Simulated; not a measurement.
# Co2Bi2O2, revPBE: a self-consistent calculation at fixed positions

Program: an electronic-structure code (development build), plane waves with its own PAW datasets. The cell is a known structure type with other elements put in, at an estimated volume. It was generated, and needn't be a real material.

## Input

Lengths are in Å, energies in eV and positions fractional. Keys for the starting density, mixing and convergence are left out.

```yaml
crystal:
  lattice:
    - [3.318504, 0.0, 0.0]
    - [0.0, 3.318504, 0.0]
    - [0.0, 0.0, 7.903002]
  atoms:
    - { symbol: Co, position: [0.75, 0.75, 0.38386] }
    - { symbol: Co, position: [0.25, 0.25, 0.61614] }
    - { symbol: Bi, position: [0.25, 0.25, 0.17918] }
    - { symbol: Bi, position: [0.75, 0.75, 0.82082] }
    - { symbol: O, position: [0.75, 0.25, 0.5] }
    - { symbol: O, position: [0.25, 0.75, 0.5] }
kpoints:
  mp_grid: { grid: [5, 5, 3], shift: [0.0, 0.0, 0.0] }
magnetization:
  spin_polarized: false
scf:
  occupations: { method: fermi_dirac }
  lower_state_search: "off"
hamiltonian:
  pseudopotentials: { kind: paw }
  xc: revpbe
basis:
  ecutwfc: 420
```

## Result

- Free energy: -36206.7980 eV per cell, -6034.4663 eV per atom (its zero depends on the PAW datasets)
- Energy extrapolated to zero smearing: -36206.6965 eV per cell
- Valence electrons: 76
- k-points at the start of the run: 12
- Spin: not polarised

Electrons near each atom are the smooth valence density's integral over a sphere (radii in Å: Co 1.39, Bi 1.40, O 0.95). The spheres may overlap, only waves up to 11 Å⁻¹ are summed, and the values aren't ionic charges.

| Atom | Electrons |
|---|---|
| Co 1 | 17.63 |
| Co 2 | 17.63 |
| Bi 3 | 12.83 |
| Bi 4 | 12.83 |
| O 5 | 5.77 |
| O 6 | 5.77 |

Long-wave Fourier components of the smooth valence density, as its integral over the cell times exp(-iG·r), in electrons:

| h k l | d, Å | Re | Im |
|---|---|---|---|
| 0 0 1 | 7.903 | -23.9 | 0.00 |
| 0 0 2 | 3.951 | 0.41 | 0.00 |
| 0 1 1 | 3.060 | 2.52 | 0.00 |
| 0 1 -1 | 3.060 | -2.52 | 0.00 |
| 1 0 1 | 3.060 | 2.52 | 0.00 |
| 1 0 -1 | 3.060 | -2.52 | 0.00 |
| 0 0 3 | 2.634 | -7.58 | 0.00 |
| 0 1 2 | 2.541 | -32.8 | 0.00 |
| 0 1 -2 | 2.541 | 32.8 | 0.00 |
| 1 0 2 | 2.541 | -32.8 | 0.00 |
| 1 0 -2 | 2.541 | 32.8 | 0.00 |
| 1 1 0 | 2.346 | -26.0 | 0.00 |
| 1 -1 0 | 2.346 | 26.0 | 0.00 |
| 1 1 1 | 2.249 | 4.12 | 0.00 |

This state isn't known to be the ground state.
